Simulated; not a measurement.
# CoBr2, a composed functional: a self-consistent calculation at fixed positions

Program: an electronic-structure code (development build), plane waves with its own PAW datasets. The cell is strained, with displaced atoms. It was generated, and needn't be a real material.

## Input

Lengths are in Å, energies in eV and positions fractional. Keys for the starting density, mixing and convergence are left out.

```yaml
crystal:
  lattice:
    - [1.883952, 3.238066, -0.0129]
    - [-1.887278, 3.239986, -0.020341]
    - [0.012314, -0.031758, 6.188848]
  atoms:
    - { symbol: Co, position: [0.051937, 0.926241, 0.968822] }
    - { symbol: Br, position: [0.258838, 0.422498, 0.231876] }
    - { symbol: Br, position: [0.665999, 0.687128, 0.754005] }
kpoints:
  mp_grid: { grid: [3, 3, 2], shift: [0, 0, 0] }
magnetization:
  spin_polarized: false
scf:
  occupations: { method: fermi_dirac }
hamiltonian:
  pseudopotentials: { kind: paw }
  xc: { exchange: pbe, correlation: pbe, exx: { coeff: 0.434 } }
basis:
  ecutwfc: 420
```

## Result

The hybrid ran on the mesh above. Its free energy and density were then corrected to a 6×6×3 mesh, by adding the change that a PBE run showed between the two meshes.

- Free energy: -10696.0824 eV per cell, -3565.3608 eV per atom (its zero depends on the PAW datasets)
- Valence electrons: 31
- k-points at the start of the run: 10
- Spin: not polarised

Electrons near each atom are the smooth valence density's integral over a sphere (radii in Å: Co 1.39, Br 1.40). The spheres may overlap, only waves up to 11 Å⁻¹ are summed, and the values aren't ionic charges.

| Atom | Electrons |
|---|---|
| Co 1 | 16.29 |
| Br 2 | 6.12 |
| Br 3 | 6.13 |

Long-wave Fourier components of the smooth valence density, as the integral over the cell of the density times exp(-iG·r), in electrons:

| h k l | d, Å | Re | Im |
|---|---|---|---|
| 0 0 1 | 6.189 | 16.0 | 2.97 |
| 0 1 0 | 3.260 | 7.42 | 7.36 |
| 1 0 0 | 3.258 | 10.4 | -4.61 |
| 1 1 0 | 3.239 | 9.50 | 2.19 |
| 0 0 2 | 3.094 | 5.85 | 4.34 |
| 0 1 -1 | 2.895 | 15.2 | 1.90 |
| 1 0 -1 | 2.885 | 15.3 | -5.20 |
| 1 1 -1 | 2.882 | 7.58 | 0.05 |
| 1 0 1 | 2.881 | 7.24 | -3.09 |
| 0 1 1 | 2.874 | 5.69 | 8.81 |
| 1 1 1 | 2.858 | 15.7 | 3.76 |
| 0 1 -2 | 2.254 | 12.5 | -0.03 |
| 1 1 -2 | 2.249 | 11.2 | -2.86 |
| 1 0 -2 | 2.245 | 8.97 | -6.78 |

A later search on this cell and these settings reached a state 79 meV per atom lower, so the state above isn't the ground state. Spin polarisation was switched off, and a magnetic state may lie much lower.
